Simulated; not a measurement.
# Cs2Ag5CdSe4, a composed functional: a self-consistent calculation at fixed positions

Program: an electronic-structure code (development build), plane waves with its own PAW datasets. The cell is a crystal's, with a point defect. It was generated, and needn't be a real material.

## Input

Lengths are in Å, energies in eV and positions fractional. Keys for the starting density, mixing and convergence are left out.

```yaml
crystal:
  lattice:
    - [0.031225, 4.397345, 0.029316]
    - [8.364016, -2.139816, 0.012308]
    - [3.473953, -0.030845, -8.312774]
  atoms:
    - { symbol: Cs, position: [0.160443, 0.28447, 0.958957] }
    - { symbol: Cs, position: [0.783729, 0.696517, 0.068762] }
    - { symbol: Ag, position: [0.588408, 0.192201, 0.367634] }
    - { symbol: Cd, position: [0.405603, 0.819622, 0.619546] }
    - { symbol: Se, position: [0.525975, 0.03059, 0.778237] }
    - { symbol: Se, position: [0.52462, 0.980589, 0.23666] }
    - { symbol: Ag, position: [0.070114, 0.115397, 0.604508] }
    - { symbol: Ag, position: [0.965461, 0.912207, 0.380721] }
    - { symbol: Se, position: [0.151091, 0.405119, 0.312411] }
    - { symbol: Se, position: [0.820405, 0.609003, 0.673799] }
    - { symbol: Ag, position: [0.676834, 0.379234, 0.555629] }
    - { symbol: Ag, position: [0.31336, 0.625978, 0.424486] }
kpoints:
  mp_grid: { grid: [4, 3, 2], shift: [0.0, 0.0, 0.0] }
magnetization:
  spin_polarized: false
scf:
  occupations: { method: fermi_dirac }
  lower_state_search: "off"
hamiltonian:
  pseudopotentials: { kind: paw }
  xc: { exchange: pbe, correlation: lda }
basis:
  ecutwfc: 420
```

## Result

- Free energy: -80029.2685 eV per cell, -6669.1057 eV per atom (its zero depends on the PAW datasets)
- Energy extrapolated to zero smearing: -80029.2364 eV per cell
- Valence electrons: 197
- k-points at the start of the run: 14
- Spin: not polarised

Electrons near each atom are the smooth valence density's integral over a sphere (radii in Å: Cs 1.40, Ag 1.40, Cd 1.40, Se 1.40). The spheres may overlap, only waves up to 11 Å⁻¹ are summed, and the values aren't ionic charges.

| Atom | Electrons |
|---|---|
| Cs 1 | 6.73 |
| Cs 2 | 6.73 |
| Ag 3 | 18.17 |
| Cd 4 | 18.79 |
| Se 5 | 15.08 |
| Se 6 | 15.25 |
| Ag 7 | 18.10 |
| Ag 8 | 18.20 |
| Se 9 | 15.16 |
| Se 10 | 15.09 |
| Ag 11 | 18.10 |
| Ag 12 | 18.15 |

Long-wave Fourier components of the smooth valence density, as its integral over the cell times exp(-iG·r), in electrons:

| h k l | d, Å | Re | Im |
|---|---|---|---|
| 0 0 1 | 8.323 | -80.4 | -5.68 |
| 0 1 0 | 7.741 | 18.8 | -1.99 |
| 0 1 1 | 7.209 | -5.23 | 0.72 |
| 0 1 -1 | 4.822 | 9.52 | -1.52 |
| 0 1 2 | 4.443 | -9.82 | 1.23 |
| 1 0 0 | 4.250 | -19.2 | 1.42 |
| 1 -1 0 | 4.210 | -22.2 | 2.24 |
| 0 2 1 | 4.173 | 19.5 | -5.15 |
| 0 0 2 | 4.162 | -9.18 | 1.78 |
| 1 -1 -1 | 3.946 | -10.3 | 1.92 |
| 1 0 1 | 3.935 | -7.30 | 0.54 |
| 0 2 0 | 3.870 | 11.6 | -2.62 |
| 1 0 -1 | 3.651 | 12.2 | 5.26 |
| 0 2 2 | 3.604 | -33.6 | 8.49 |

This state isn't known to be the ground state.
